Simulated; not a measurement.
# C2Rb2Pd, LDA with spin-orbit coupling: a self-consistent calculation at fixed positions

Program: an electronic-structure code (development build), plane waves with its own PAW datasets. The cell is strained, with displaced atoms. It was generated, and needn't be a real material.

## Input

Lengths are in Å, energies in eV and positions fractional. Keys for the starting density, mixing and convergence are left out.

```yaml
crystal:
  lattice:
    - [2.667089, 4.737329, 0.126755]
    - [-2.635171, 4.718902, 0.121236]
    - [0.005448, 0.141326, 5.233151]
  atoms:
    - { symbol: C, position: [0.003084, 0.008559, 0.380219] }
    - { symbol: C, position: [0.998827, 0.985379, 0.64353] }
    - { symbol: Rb, position: [0.333186, 0.320059, 0.291691] }
    - { symbol: Rb, position: [0.638196, 0.709396, 0.705793] }
    - { symbol: Pd, position: [0.981175, 0.016961, 0.984945], spin: 1, spin_axis: [0.00104, 0.027, 0.99963] }
kpoints:
  mp_grid: { grid: [4, 4, 4], shift: [0.5, 0.5, 0.5] }
magnetization:
  noncollinear: true
  spin_orbit: true
scf:
  occupations: { method: fermi_dirac }
hamiltonian:
  pseudopotentials: { kind: paw_fr }
  xc: lda
basis:
  ecutwfc: 420
```

## Result

- Free energy: -13673.9194 eV per cell, -2734.7839 eV per atom (its zero depends on the PAW datasets)
- Energy extrapolated to zero smearing: -13673.9193 eV per cell
- Valence electrons: 44
- k-points at the start of the run: 64
- Spin: spinor wavefunctions, with every site's spin moment under 0.01 μB

Electrons near each atom are the smooth valence density's integral over a sphere (radii in Å: C 1.06, Rb 1.40, Pd 1.40). The spheres may overlap, only waves up to 11 Å⁻¹ are summed, and the values aren't ionic charges.

| Atom | Electrons |
|---|---|
| C 1 | 3.96 |
| C 2 | 4.21 |
| Rb 3 | 7.46 |
| Rb 4 | 7.47 |
| Pd 5 | 17.73 |

Long-wave Fourier components of the smooth valence density, as its integral over the cell times exp(-iG·r), in electrons:

| h k l | d, Å | Re | Im |
|---|---|---|---|
| 0 0 1 | 5.228 | 7.30 | 1.78 |
| 1 1 0 | 4.723 | 14.4 | 0.28 |
| 1 0 0 | 4.637 | 14.3 | 1.08 |
| 0 1 0 | 4.610 | 17.1 | -1.07 |
| 1 1 1 | 3.601 | 18.7 | 1.72 |
| 1 0 1 | 3.518 | 2.66 | 2.43 |
| 0 1 1 | 3.500 | 0.94 | 0.76 |
| 1 0 -1 | 3.422 | 18.4 | 0.80 |
| 0 1 -1 | 3.417 | 18.9 | -3.82 |
| 1 1 -1 | 3.415 | 3.32 | -1.27 |
| 2 1 0 | 2.715 | 21.7 | 2.03 |
| 1 2 0 | 2.699 | 21.3 | -1.53 |
| 1 -1 0 | 2.651 | 20.5 | 3.42 |
| 0 0 2 | 2.614 | 3.95 | 1.97 |

This state isn't known to be the ground state.
